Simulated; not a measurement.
# Mo2Mn2Bi4, r2SCAN: a self-consistent calculation at fixed positions

Program: an electronic-structure code (development build), plane waves with its own PAW datasets. The cell is a known structure type with other elements put in, at an estimated volume. It was generated, and needn't be a real material.

## Input

Lengths are in Å, energies in eV and positions fractional. Keys for the starting density, mixing and convergence are left out.

```yaml
crystal:
  lattice:
    - [4.325809, 0.0, 0.0]
    - [0.0, 4.325809, 0.0]
    - [0.0, 0.0, 10.651104]
  atoms:
    - { symbol: Mo, position: [0.0, 0.5, 0.724] }
    - { symbol: Mo, position: [0.5, 0.0, 0.276] }
    - { symbol: Mn, position: [0.0, 0.0, 0.0] }
    - { symbol: Mn, position: [0.5, 0.5, 0.0] }
    - { symbol: Bi, position: [0.0, 0.0, 0.5] }
    - { symbol: Bi, position: [0.5, 0.5, 0.5] }
    - { symbol: Bi, position: [0.0, 0.5, 0.1615] }
    - { symbol: Bi, position: [0.5, 0.0, 0.8385] }
kpoints:
  mp_grid: { grid: [4, 4, 2], shift: [0.0, 0.0, 0.5] }
magnetization:
  spin_polarized: false
scf:
  occupations: { method: fermi_dirac }
  lower_state_search: "off"
hamiltonian:
  pseudopotentials: { kind: paw }
  xc: r2scan
basis:
  ecutwfc: 500
```

## Result

- Free energy: -67375.5042 eV per cell, -8421.9380 eV per atom (its zero depends on the PAW datasets)
- Energy extrapolated to zero smearing: -67375.1708 eV per cell
- Valence electrons: 118
- k-points at the start of the run: 6
- Spin: not polarised

Electrons near each atom are the smooth valence density's integral over a sphere (radii in Å: Mo 1.40, Mn 1.40, Bi 1.40). The spheres may overlap, only waves up to 11 Å⁻¹ are summed, and the values aren't ionic charges.

| Atom | Electrons |
|---|---|
| Mo 1 | 12.16 |
| Mo 2 | 12.16 |
| Mn 3 | 14.21 |
| Mn 4 | 14.21 |
| Bi 5 | 12.90 |
| Bi 6 | 12.90 |
| Bi 7 | 12.91 |
| Bi 8 | 12.91 |

Long-wave Fourier components of the smooth valence density, as its integral over the cell times exp(-iG·r), in electrons:

| h k l | d, Å | Re | Im |
|---|---|---|---|
| 0 0 1 | 10.651 | 11.4 | 0.00 |
| 0 0 2 | 5.326 | 18.2 | 0.00 |
| 0 1 1 | 4.008 | 0.00 | -1.97 |
| 0 1 -1 | 4.008 | 0.00 | 1.97 |
| 1 0 1 | 4.008 | 0.00 | 1.97 |
| 1 0 -1 | 4.008 | 0.00 | -1.97 |
| 0 0 3 | 3.550 | -5.55 | 0.00 |
| 0 1 2 | 3.358 | 0.00 | 21.4 |
| 0 1 -2 | 3.358 | 0.00 | -21.4 |
| 1 0 2 | 3.358 | 0.00 | -21.4 |
| 1 0 -2 | 3.358 | 0.00 | 21.4 |
| 1 1 0 | 3.059 | 5.41 | 0.00 |
| 1 -1 0 | 3.059 | 5.41 | 0.00 |
| 1 1 1 | 2.940 | -0.69 | 0.00 |

This state isn't known to be the ground state.
